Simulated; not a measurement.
# H8Cl2N4Zn, a composed functional: a self-consistent calculation at fixed positions

Program: an electronic-structure code (development build), plane waves with its own PAW datasets. The cell matches entry 2310379 of the Crystallography Open Database, at 0.984 times its volume per atom.

## Input

Lengths are in Å, energies in eV and positions fractional. Keys for the starting density, mixing and convergence are left out.

```yaml
crystal:
  lattice:
    - [4.47070847, 3.93859968, 0.0]
    - [4.47070847, -3.93859968, 0.0]
    - [1.09980423, 0.0, -3.95771581]
  atoms:
    - { symbol: H, position: [0.325, 0.999, 0.464] }
    - { symbol: H, position: [0.001, 0.675, 0.536] }
    - { symbol: H, position: [0.675, 0.001, 0.536] }
    - { symbol: H, position: [0.999, 0.325, 0.464] }
    - { symbol: Cl, position: [0.2868, 0.2868, 0.0] }
    - { symbol: Cl, position: [0.7132, 0.7132, 0.0] }
    - { symbol: "N", position: [0.239, 0.855, 0.619] }
    - { symbol: "N", position: [0.145, 0.761, 0.381] }
    - { symbol: "N", position: [0.761, 0.145, 0.381] }
    - { symbol: "N", position: [0.855, 0.239, 0.619] }
    - { symbol: H, position: [0.384, 0.734, 0.67] }
    - { symbol: H, position: [0.266, 0.616, 0.33] }
    - { symbol: H, position: [0.616, 0.266, 0.33] }
    - { symbol: H, position: [0.734, 0.384, 0.67] }
    - { symbol: Zn, position: [0.0, 0.0, 0.0] }
kpoints:
  mp_grid: { grid: [3, 3, 5], shift: [0.5, 0.5, 0.0] }
magnetization:
  spin_polarized: false
scf:
  occupations: { method: cold, width: 0.0362 }
  lower_state_search: "off"
hamiltonian:
  pseudopotentials: { kind: paw }
  xc: { exchange: { rpw86: 0.19, slater: 0.81 }, correlation: pbe }
basis:
  ecutwfc: 420
```

## Result

- Free energy: -6930.6298 eV per cell, -462.0420 eV per atom (its zero depends on the PAW datasets)
- Energy extrapolated to zero smearing: -6930.6298 eV per cell
- Valence electrons: 54
- k-points at the start of the run: 16
- Spin: not polarised

Electrons near each atom are the smooth valence density's integral over a sphere (radii in Å: H 0.66, Cl 1.28, N 1.02, Zn 1.40). The spheres may overlap, only waves up to 11 Å⁻¹ are summed, and the values aren't ionic charges.

| Atom | Electrons |
|---|---|
| H 1 | 0.84 |
| H 2 | 0.84 |
| H 3 | 0.84 |
| H 4 | 0.84 |
| Cl 5 | 6.15 |
| Cl 6 | 6.15 |
| N 7 | 5.36 |
| N 8 | 5.36 |
| N 9 | 5.36 |
| N 10 | 5.36 |
| H 11 | 0.84 |
| H 12 | 0.84 |
| H 13 | 0.84 |
| H 14 | 0.84 |
| Zn 15 | 11.47 |

Long-wave Fourier components of the smooth valence density, as its integral over the cell times exp(-iG·r), in electrons:

| h k l | d, Å | Re | Im |
|---|---|---|---|
| 0 1 0 | 5.813 | 13.6 | 0.00 |
| 1 0 0 | 5.813 | 13.6 | 0.00 |
| 1 1 0 | 4.308 | 15.2 | 0.00 |
| 0 0 1 | 3.958 | 3.76 | 0.00 |
| 1 -1 0 | 3.939 | 4.31 | 0.00 |
| 0 1 1 | 3.587 | 3.77 | 0.00 |
| 1 0 1 | 3.587 | 3.77 | 0.00 |
| 1 1 1 | 3.404 | -0.37 | 0.00 |
| 0 1 -1 | 3.027 | 2.89 | 0.00 |
| 1 0 -1 | 3.027 | 2.89 | 0.00 |
| 0 2 0 | 2.907 | -6.29 | 0.00 |
| 2 0 0 | 2.907 | -6.29 | 0.00 |
| 1 -1 1 | 2.792 | 22.6 | 0.00 |
| 1 -1 -1 | 2.792 | 22.6 | 0.00 |

This state isn't known to be the ground state.
